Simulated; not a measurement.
# GeAg2S4Ba, a composed functional: a self-consistent calculation at fixed positions

Program: an electronic-structure code (development build), plane waves with its own PAW datasets. The cell is a known structure type with other elements put in, at an estimated volume, with no exact symmetry. It was generated, and needn't be a real material.

## Input

Lengths are in Å, energies in eV and positions fractional. Keys for the starting density, mixing and convergence are left out.

```yaml
crystal:
  lattice:
    - [-3.55556678, 3.32810221, 3.89513835]
    - [3.45301823, -3.43392947, 3.89793114]
    - [3.49735781, 3.3757205, -3.98527024]
  atoms:
    - { symbol: Ge, position: [0.474807, 0.51686, 0.000865] }
    - { symbol: Ag, position: [0.73491, 0.256753, 0.536849] }
    - { symbol: Ag, position: [0.257685, 0.719689, 0.490372] }
    - { symbol: S, position: [0.520086, 0.519779, 0.343071] }
    - { symbol: S, position: [0.508789, 0.883245, 0.036856] }
    - { symbol: S, position: [0.170701, 0.175244, 0.661631] }
    - { symbol: S, position: [0.852746, 0.456996, 0.003818] }
    - { symbol: Ba, position: [0.022264, 0.013876, 0.029751] }
kpoints:
  mp_grid: { grid: [4, 4, 4], shift: [0.5, 0.5, 0.0] }
magnetization:
  spin_polarized: false
scf:
  occupations: { method: cold, width: 0.1413 }
hamiltonian:
  pseudopotentials: { kind: paw }
  xc:
    exchange: { pbe: { weight: 1.0, kappa: 0.627, mu: 0.1418 } }
    correlation: { pbe: 1.0 }
basis:
  ecutwfc: 420
```

## Result

- Free energy: -28723.8440 eV per cell, -3590.4805 eV per atom (its zero depends on the PAW datasets)
- Energy extrapolated to zero smearing: -28723.8440 eV per cell
- Valence electrons: 86
- k-points at the start of the run: 32
- Spin: not polarised

Electrons near each atom are the smooth valence density's integral over a sphere (radii in Å: Ge 1.40, Ag 1.40, S 1.32, Ba 1.40). The spheres may overlap, only waves up to 11 Å⁻¹ are summed, and the values aren't ionic charges.

| Atom | Electrons |
|---|---|
| Ge 1 | 13.83 |
| Ag 2 | 18.07 |
| Ag 3 | 17.99 |
| S 4 | 5.58 |
| S 5 | 5.41 |
| S 6 | 5.56 |
| S 7 | 5.37 |
| Ba 8 | 7.34 |

Long-wave Fourier components of the smooth valence density, as the integral over the cell of the density times exp(-iG·r), in electrons:

| h k l | d, Å | Re | Im |
|---|---|---|---|
| 1 0 -1 | 5.253 | -2.58 | -1.80 |
| 0 1 -1 | 5.150 | -10.6 | 0.38 |
| 0 1 0 | 5.119 | -12.6 | -1.31 |
| 1 0 0 | 5.013 | -11.7 | -2.37 |
| 1 -1 0 | 4.866 | -11.6 | 4.89 |
| 0 0 1 | 4.782 | -9.73 | 0.45 |
| 1 1 -1 | 3.894 | -19.2 | -4.35 |
| 1 -1 -1 | 3.474 | 31.6 | 3.80 |
| 1 -1 1 | 3.351 | 33.1 | -1.29 |
| 1 1 -2 | 3.077 | 36.2 | 0.08 |
| 0 2 -1 | 3.043 | 37.6 | 13.2 |
| 2 0 -1 | 3.038 | 36.6 | 13.9 |
| 1 1 0 | 2.966 | 35.6 | -4.57 |
| 2 -1 -1 | 2.896 | -14.4 | -10.6 |

This state isn't known to be the ground state.
